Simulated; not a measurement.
# K2La2O4, PBE: a self-consistent calculation at fixed positions

Program: an electronic-structure code (development build), plane waves with its own PAW datasets. The cell is disordered. It was generated, and needn't be a real material.

## Input

Lengths are in Å, energies in eV and positions fractional. Keys for the starting density, mixing and convergence are left out.

```yaml
crystal:
  lattice:
    - [5.642396, -0.65256, 0.507998]
    - [0.386752, 5.310302, -0.424026]
    - [-0.750297, -0.130125, 5.04243]
  atoms:
    - { symbol: K, position: [0.948343, 0.402408, 0.22545] }
    - { symbol: K, position: [0.969858, 0.910314, 0.638261] }
    - { symbol: La, position: [0.345784, 0.377543, 0.775496] }
    - { symbol: La, position: [0.622112, 0.874962, 0.114066] }
    - { symbol: O, position: [0.055085, 0.96289, 0.182431] }
    - { symbol: O, position: [0.389016, 0.952337, 0.510273] }
    - { symbol: O, position: [0.617754, 0.628795, 0.538655] }
    - { symbol: O, position: [0.206885, 0.771736, 0.995623] }
kpoints:
  mp_grid: { grid: [3, 4, 4], shift: [0.0, 0.0, 0.5] }
magnetization:
  spin_polarized: false
scf:
  occupations: { method: fermi_dirac }
  lower_state_search: "off"
hamiltonian:
  pseudopotentials: { kind: paw }
  xc: pbe
basis:
  ecutwfc: 420
```

## Result

- Free energy: -17843.5842 eV per cell, -2230.4480 eV per atom (its zero depends on the PAW datasets)
- Energy extrapolated to zero smearing: -17843.5098 eV per cell
- Valence electrons: 64
- k-points at the start of the run: 24
- Spin: not polarised

Electrons near each atom are the smooth valence density's integral over a sphere (radii in Å: K 1.40, La 1.40, O 0.95). The spheres may overlap, only waves up to 11 Å⁻¹ are summed, and the values aren't ionic charges.

| Atom | Electrons |
|---|---|
| K 1 | 7.97 |
| K 2 | 8.08 |
| La 3 | 8.26 |
| La 4 | 8.26 |
| O 5 | 5.56 |
| O 6 | 5.49 |
| O 7 | 5.51 |
| O 8 | 5.59 |

Long-wave Fourier components of the smooth valence density, as the integral over the cell of the density times exp(-iG·r), in electrons:

| h k l | d, Å | Re | Im |
|---|---|---|---|
| 1 0 0 | 5.685 | 2.06 | -4.32 |
| 0 1 0 | 5.298 | 7.76 | 12.3 |
| 0 0 1 | 5.057 | -0.12 | -2.25 |
| 1 -1 0 | 3.989 | 5.55 | -0.11 |
| 1 0 -1 | 3.898 | -2.00 | 3.37 |
| 0 1 -1 | 3.894 | -1.08 | 3.00 |
| 1 1 0 | 3.772 | 1.80 | -4.71 |
| 1 0 1 | 3.670 | 10.2 | -10.7 |
| 0 1 1 | 3.460 | -0.58 | -2.40 |
| 1 1 -1 | 3.221 | 13.2 | 2.56 |
| 1 -1 1 | 3.204 | -3.39 | 14.2 |
| 1 -1 -1 | 3.064 | -8.88 | -6.15 |
| 1 1 1 | 2.858 | -6.35 | 9.58 |
| 2 0 0 | 2.843 | 7.88 | -0.57 |

This state isn't known to be the ground state.
